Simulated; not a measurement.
# H4O4Pb4Br4, a composed functional: a self-consistent calculation at fixed positions

Program: an electronic-structure code (development build), plane waves with its own PAW datasets. The cell is strained, with displaced atoms. It was generated, and needn't be a real material.

## Input

Lengths are in Å, energies in eV and positions fractional. Keys for the starting density, mixing and convergence are left out.

```yaml
crystal:
  lattice:
    - [7.302744, 0.026153, 0.092297]
    - [0.014466, 4.061576, -0.050372]
    - [0.125147, -0.123477, 9.91433]
  atoms:
    - { symbol: H, position: [0.299936, 0.250523, 0.389865] }
    - { symbol: H, position: [0.201719, 0.756266, 0.884921] }
    - { symbol: H, position: [0.800515, 0.249861, 0.114755] }
    - { symbol: H, position: [0.703921, 0.753036, 0.614431] }
    - { symbol: O, position: [0.38616, 0.250659, 0.460687] }
    - { symbol: O, position: [0.119905, 0.744208, 0.960666] }
    - { symbol: O, position: [0.877738, 0.255871, 0.037227] }
    - { symbol: O, position: [0.626084, 0.752747, 0.539811] }
    - { symbol: Pb, position: [0.198643, 0.243684, 0.079512] }
    - { symbol: Pb, position: [0.314295, 0.754931, 0.582361] }
    - { symbol: Pb, position: [0.697866, 0.246765, 0.416687] }
    - { symbol: Pb, position: [0.807039, 0.744255, 0.917182] }
    - { symbol: Br, position: [0.053247, 0.757447, 0.319457] }
    - { symbol: Br, position: [0.444395, 0.255807, 0.82083] }
    - { symbol: Br, position: [0.553973, 0.75868, 0.180006] }
    - { symbol: Br, position: [0.943118, 0.250762, 0.680166] }
kpoints:
  mp_grid: { grid: [3, 5, 2], shift: [0.5, 0.0, 0.5] }
magnetization:
  spin_polarized: false
scf:
  occupations: { method: cold, width: 0.2613 }
  lower_state_search: "off"
hamiltonian:
  pseudopotentials: { kind: paw }
  xc: { exchange: r2scan, correlation: pbe }
basis:
  ecutwfc: 500
```

## Result

- Free energy: -61193.0483 eV per cell, -3824.5655 eV per atom (its zero depends on the PAW datasets)
- Energy extrapolated to zero smearing: -61193.0483 eV per cell
- Valence electrons: 112
- k-points at the start of the run: 15
- Spin: not polarised

Electrons near each atom are the smooth valence density's integral over a sphere (radii in Å: H 0.66, O 0.95, Pb 1.40, Br 1.40). The spheres may overlap, only waves up to 11 Å⁻¹ are summed, and the values aren't ionic charges.

| Atom | Electrons |
|---|---|
| H 1 | 1.09 |
| H 2 | 1.10 |
| H 3 | 1.12 |
| H 4 | 1.12 |
| O 5 | 5.90 |
| O 6 | 5.90 |
| O 7 | 5.90 |
| O 8 | 5.91 |
| Pb 9 | 11.80 |
| Pb 10 | 11.83 |
| Pb 11 | 11.82 |
| Pb 12 | 11.82 |
| Br 13 | 6.12 |
| Br 14 | 6.12 |
| Br 15 | 6.12 |
| Br 16 | 6.12 |

Long-wave Fourier components of the smooth valence density, as its integral over the cell times exp(-iG·r), in electrons:

| h k l | d, Å | Re | Im |
|---|---|---|---|
| 0 0 1 | 9.910 | 0.21 | 0.25 |
| 1 0 0 | 7.301 | -0.58 | 0.66 |
| 1 0 1 | 5.950 | 21.3 | -0.78 |
| 1 0 -1 | 5.808 | 21.1 | -0.76 |
| 0 0 2 | 4.955 | 28.4 | 0.40 |
| 1 0 2 | 4.149 | -17.4 | 0.83 |
| 0 1 0 | 4.061 | 0.51 | -0.01 |
| 1 0 -2 | 4.052 | 16.8 | -0.94 |
| 0 1 -1 | 3.791 | 8.81 | 0.63 |
| 0 1 1 | 3.725 | -10.5 | -0.88 |
| 2 0 0 | 3.650 | -15.7 | 1.69 |
| 1 1 0 | 3.560 | -0.47 | -0.57 |
| 1 -1 0 | 3.537 | -0.30 | -0.58 |
| 2 0 1 | 3.454 | -14.2 | -0.29 |

This state isn't known to be the ground state.
